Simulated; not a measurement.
# Li2Br4Mn2, r2SCAN: a self-consistent calculation at fixed positions

Program: an electronic-structure code (development build), plane waves with its own PAW datasets. The cell is a known structure type with other elements put in, at an estimated volume. It was generated, and needn't be a real material.

## Input

Lengths are in Å, energies in eV and positions fractional. Keys for the starting density, mixing and convergence are left out.

```yaml
crystal:
  lattice:
    - [0.0, 3.963022, 0.0]
    - [6.865364, -1.981511, 0.0]
    - [0.0, 0.0, -6.950727]
  atoms:
    - { symbol: Li, position: [0.1029, 0.2058, 0.25] }
    - { symbol: Li, position: [0.8971, 0.7942, 0.75] }
    - { symbol: Br, position: [0.0, 0.0, 0.0] }
    - { symbol: Br, position: [0.0, 0.0, 0.5] }
    - { symbol: Br, position: [0.3038, 0.6076, 0.75] }
    - { symbol: Br, position: [0.6962, 0.3924, 0.25] }
    - { symbol: Mn, position: [0.6271, 0.2542, 0.75] }
    - { symbol: Mn, position: [0.3729, 0.7458, 0.25] }
kpoints:
  mp_grid: { grid: [5, 3, 3], shift: [0.5, 0.5, 0.0] }
magnetization:
  spin_polarized: false
scf:
  occupations: { method: gaussian, width: 0.2145 }
  lower_state_search: "off"
hamiltonian:
  pseudopotentials: { kind: paw }
  xc: r2scan
basis:
  ecutwfc: 500
```

## Result

- Free energy: -19387.0742 eV per cell, -2423.3843 eV per atom (its zero depends on the PAW datasets)
- Energy extrapolated to zero smearing: -19387.0581 eV per cell
- Valence electrons: 64
- k-points at the start of the run: 16
- Spin: not polarised

Electrons near each atom are the smooth valence density's integral over a sphere (radii in Å: Li 1.40, Br 1.40, Mn 1.40). The spheres may overlap, only waves up to 11 Å⁻¹ are summed, and the values aren't ionic charges.

| Atom | Electrons |
|---|---|
| Li 1 | 3.38 |
| Li 2 | 3.38 |
| Br 3 | 6.17 |
| Br 4 | 6.17 |
| Br 5 | 6.12 |
| Br 6 | 6.12 |
| Mn 7 | 13.70 |
| Mn 8 | 13.70 |

Long-wave Fourier components of the smooth valence density, as its integral over the cell times exp(-iG·r), in electrons:

| h k l | d, Å | Re | Im |
|---|---|---|---|
| 0 1 0 | 6.865 | 3.29 | 0.00 |
| 0 1 1 | 4.884 | 14.6 | 0.00 |
| 0 1 -1 | 4.884 | -14.6 | 0.00 |
| 1 0 0 | 3.808 | -7.51 | 0.00 |
| 1 -1 0 | 3.808 | -7.62 | 0.00 |
| 0 0 2 | 3.475 | -26.4 | 0.00 |
| 0 2 0 | 3.433 | -17.0 | 0.00 |
| 1 0 1 | 3.339 | -11.6 | 0.00 |
| 1 0 -1 | 3.339 | 11.6 | 0.00 |
| 1 -1 1 | 3.339 | 11.6 | 0.00 |
| 1 -1 -1 | 3.339 | -11.6 | 0.00 |
| 0 1 2 | 3.101 | 10.4 | 0.00 |
| 0 1 -2 | 3.101 | 10.4 | 0.00 |
| 0 2 1 | 3.078 | 2.81 | 0.00 |

This state isn't known to be the ground state.
